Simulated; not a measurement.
# Sm4Tl2, PBE +U: a self-consistent calculation at fixed positions

Program: an electronic-structure code (development build), plane waves with its own PAW datasets. The cell is strained, with displaced atoms. It was generated, and needn't be a real material.

## Input

Lengths are in Å, energies in eV and positions fractional. Keys for the starting density, mixing and convergence are left out.

```yaml
crystal:
  lattice:
    - [5.40155, 0.069517, -0.01042]
    - [-2.640571, 4.608864, 0.030972]
    - [-0.012982, 0.037061, 6.708617]
  atoms:
    - { symbol: Sm, position: [0.351683, 0.680153, 0.7457], spin: 5.0 }
    - { symbol: Sm, position: [0.681977, 0.375223, 0.241981], spin: 5.0 }
    - { symbol: Tl, position: [0.327766, 0.642019, 0.221246], spin: 0.0 }
    - { symbol: Tl, position: [0.675519, 0.326706, 0.704092], spin: 0.0 }
    - { symbol: Sm, position: [0.021174, 0.010039, 0.976002], spin: 5.0 }
    - { symbol: Sm, position: [0.00336, 0.985184, 0.477927], spin: 5.0 }
kpoints:
  mp_grid: { grid: [4, 4, 3], shift: [0.5, 0.5, 0.5] }
magnetization:
  spin_polarized: true
scf:
  occupations: { method: cold, width: 0.1135 }
  lower_state_search: full
hamiltonian:
  pseudopotentials: { kind: paw }
  xc: pbe
  hubbard:
    projectors: all-electron-ortho-atomic
    sites: [{ species: Sm, l: f, u_eff: 2.31 }]
basis:
  ecutwfc: 420
```

## Result

- Free energy: -55865.5711 eV per cell, -9310.9285 eV per atom (its zero depends on the PAW datasets)
- Energy extrapolated to zero smearing: -55865.5767 eV per cell
- Valence electrons: 90
- k-points at the start of the run: 24
- Spin: collinear
- Total spin moment of the cell: about 12.2 μB

Electrons near each atom are the smooth valence density's integral over a sphere (radii in Å: Sm 1.40, Tl 1.40). The spheres may overlap, only waves up to 11 Å⁻¹ are summed, and the values aren't ionic charges. The spin moments are the program's own, from other spheres that don't overlap.

| Atom | Electrons | Spin moment, μB |
|---|---|---|
| Sm 1 | 13.89 | 5.79 |
| Sm 2 | 13.91 | -5.71 |
| Tl 3 | 11.50 | -0.02 |
| Tl 4 | 11.49 | -0.04 |
| Sm 5 | 13.86 | 5.90 |
| Sm 6 | 13.86 | 5.85 |

Long-wave Fourier components of the smooth valence density, as its integral over the cell times exp(-iG·r), in electrons:

| h k l | d, Å | Re | Im |
|---|---|---|---|
| 0 0 1 | 6.708 | -0.90 | -0.11 |
| 1 0 0 | 4.721 | 2.68 | -0.45 |
| 0 1 0 | 4.642 | -0.46 | 1.69 |
| 1 -1 0 | 4.616 | 4.41 | -1.85 |
| 1 0 1 | 3.865 | 3.70 | -5.67 |
| 1 0 -1 | 3.857 | -3.26 | -2.47 |
| 0 1 1 | 3.837 | -3.00 | 5.80 |
| 1 -1 -1 | 3.819 | 5.64 | 5.85 |
| 0 1 -1 | 3.798 | 2.80 | -3.54 |
| 1 -1 1 | 3.787 | -4.02 | 0.45 |
| 0 0 2 | 3.354 | -14.5 | -2.98 |
| 1 0 2 | 2.737 | 30.1 | 6.17 |
| 0 1 2 | 2.733 | 28.7 | 6.91 |
| 1 0 -2 | 2.732 | 26.4 | -9.14 |

A later search on this cell and these settings reached a lower state, so the state above isn't the ground state. An open f shell has many self-consistent states, and a run often ends in a higher one.
